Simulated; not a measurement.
# Cu4Sr2O6, PBE +U: a self-consistent calculation at fixed positions

Program: an electronic-structure code (development build), plane waves with its own PAW datasets. The cell matches entry 1532418 of the Crystallography Open Database, at 1.018 times its volume per atom.

## Input

Lengths are in Å, energies in eV and positions fractional. Keys for the starting density, mixing and convergence are left out.

```yaml
crystal:
  lattice:
    - [10.68579351, 0.0, 0.0]
    - [0.0, 3.90664176, 0.0]
    - [0.0, 0.0, 3.29887933]
  atoms:
    - { symbol: Cu, position: [0.072, 0.75, 0.72], spin: 1.0 }
    - { symbol: Cu, position: [0.428, 0.75, 0.72], spin: 1.0 }
    - { symbol: Cu, position: [0.572, 0.25, 0.28], spin: 1.0 }
    - { symbol: Cu, position: [0.928, 0.25, 0.28], spin: 1.0 }
    - { symbol: Sr, position: [0.25, 0.25, 0.245], spin: 0.0 }
    - { symbol: Sr, position: [0.75, 0.75, 0.755], spin: 0.0 }
    - { symbol: O, position: [0.064, 0.25, 0.753], spin: 0.0 }
    - { symbol: O, position: [0.436, 0.25, 0.753], spin: 0.0 }
    - { symbol: O, position: [0.564, 0.75, 0.247], spin: 0.0 }
    - { symbol: O, position: [0.936, 0.75, 0.247], spin: 0.0 }
    - { symbol: O, position: [0.25, 0.75, 0.387], spin: 0.0 }
    - { symbol: O, position: [0.75, 0.25, 0.613], spin: 0.0 }
kpoints:
  mp_grid: { grid: [2, 5, 6], shift: [0.5, 0.5, 0.0] }
magnetization:
  spin_polarized: true
scf:
  occupations: { method: fermi_dirac }
hamiltonian:
  pseudopotentials: { kind: paw }
  xc: pbe
  hubbard:
    projectors: all-electron-ortho-atomic
    sites: [{ species: Cu, l: d, u_eff: 4.92 }]
basis:
  ecutwfc: 420
```

## Result

- Free energy: -36984.9994 eV per cell, -3082.0833 eV per atom (its zero depends on the PAW datasets)
- Energy extrapolated to zero smearing: -36984.9294 eV per cell
- Valence electrons: 132
- k-points at the start of the run: 12
- Spin: collinear
- Total spin moment of the cell: about 3.9 μB

Electrons near each atom are the smooth valence density's integral over a sphere (radii in Å: Cu 1.40, Sr 1.40, O 0.95). The spheres may overlap, only waves up to 11 Å⁻¹ are summed, and the values aren't ionic charges. The spin moments are the program's own, from other spheres that don't overlap.

| Atom | Electrons | Spin moment, μB |
|---|---|---|
| Cu 1 | 18.73 | 0.54 |
| Cu 2 | 18.73 | 0.54 |
| Cu 3 | 18.73 | 0.54 |
| Cu 4 | 18.73 | 0.54 |
| Sr 5 | 8.72 | 0.04 |
| Sr 6 | 8.72 | 0.04 |
| O 7 | 5.68 | 0.22 |
| O 8 | 5.68 | 0.22 |
| O 9 | 5.68 | 0.22 |
| O 10 | 5.68 | 0.22 |
| O 11 | 5.73 | 0.31 |
| O 12 | 5.73 | 0.31 |

Long-wave Fourier components of the smooth valence density, as its integral over the cell times exp(-iG·r), in electrons:

| h k l | d, Å | Re | Im |
|---|---|---|---|
| 2 0 0 | 5.343 | 31.7 | 0.00 |
| 1 1 0 | 3.669 | 18.0 | 0.00 |
| 1 -1 0 | 3.669 | -18.0 | 0.00 |
| 0 0 1 | 3.299 | -17.8 | 0.00 |
| 1 0 1 | 3.152 | 16.5 | 0.00 |
| 1 0 -1 | 3.152 | -16.5 | 0.00 |
| 2 0 1 | 2.807 | -0.05 | 0.00 |
| 2 0 -1 | 2.807 | -0.05 | 0.00 |
| 4 0 0 | 2.671 | 2.77 | 0.00 |
| 3 1 0 | 2.632 | 37.6 | 0.00 |
| 3 -1 0 | 2.632 | -37.6 | 0.00 |
| 0 1 1 | 2.521 | -38.8 | 0.00 |
| 0 1 -1 | 2.521 | 38.8 | 0.00 |
| 1 1 1 | 2.453 | -10.5 | 0.00 |

This state isn't known to be the ground state.
